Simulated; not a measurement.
# Ni5Ce, r2SCAN: a self-consistent calculation at fixed positions

Program: an electronic-structure code (development build), plane waves with its own PAW datasets. The cell is a known structure type with other elements put in, at an estimated volume. It was generated, and needn't be a real material.

## Input

Lengths are in Å, energies in eV and positions fractional. Keys for the starting density, mixing and convergence are left out.

```yaml
crystal:
  lattice:
    - [2.414827, 4.182598, 0.0]
    - [-2.414827, 4.182598, 0.0]
    - [0.0, 0.0, 3.887354]
  atoms:
    - { symbol: Ni, position: [0.5, 0.5, 0.5] }
    - { symbol: Ni, position: [0.5, 0.0, 0.5] }
    - { symbol: Ni, position: [0.0, 0.5, 0.5] }
    - { symbol: Ce, position: [0.0, 0.0, 0.0] }
    - { symbol: Ni, position: [0.3333, 0.3334, 0.0] }
    - { symbol: Ni, position: [0.6666, 0.6667, 0.0] }
kpoints:
  mp_grid: { grid: [4, 4, 5], shift: [0.0, 0.0, 0.0] }
magnetization:
  spin_polarized: false
scf:
  occupations: { method: fermi_dirac }
  lower_state_search: standard
hamiltonian:
  pseudopotentials: { kind: paw }
  xc: r2scan
basis:
  ecutwfc: 500
```

## Result

- Free energy: -35817.9725 eV per cell, -5969.6621 eV per atom (its zero depends on the PAW datasets)
- Energy extrapolated to zero smearing: -35817.8636 eV per cell
- Valence electrons: 102
- k-points at the start of the run: 21
- Spin: not polarised

Electrons near each atom are the smooth valence density's integral over a sphere (radii in Å: Ni 1.38, Ce 1.40). The spheres may overlap, only waves up to 11 Å⁻¹ are summed, and the values aren't ionic charges.

| Atom | Electrons |
|---|---|
| Ni 1 | 18.02 |
| Ni 2 | 18.02 |
| Ni 3 | 18.02 |
| Ce 4 | 9.45 |
| Ni 5 | 18.03 |
| Ni 6 | 18.03 |

Long-wave Fourier components of the smooth valence density, as its integral over the cell times exp(-iG·r), in electrons:

| h k l | d, Å | Re | Im |
|---|---|---|---|
| 0 1 0 | 4.183 | -23.9 | 0.00 |
| 1 0 0 | 4.183 | -23.9 | 0.00 |
| 1 1 0 | 4.183 | -23.9 | 0.00 |
| 0 0 1 | 3.887 | -8.52 | 0.00 |
| 0 1 1 | 2.847 | 4.11 | 0.00 |
| 0 1 -1 | 2.847 | 4.11 | 0.00 |
| 1 0 1 | 2.847 | 4.11 | 0.00 |
| 1 0 -1 | 2.847 | 4.11 | 0.00 |
| 1 1 1 | 2.847 | 4.12 | 0.00 |
| 1 1 -1 | 2.847 | 4.12 | 0.00 |
| 1 -1 0 | 2.415 | 14.8 | 0.02 |
| 1 2 0 | 2.415 | 14.8 | -0.01 |
| 2 1 0 | 2.415 | 14.8 | 0.01 |
| 0 2 0 | 2.091 | 23.4 | 0.01 |

This state isn't known to be the ground state.
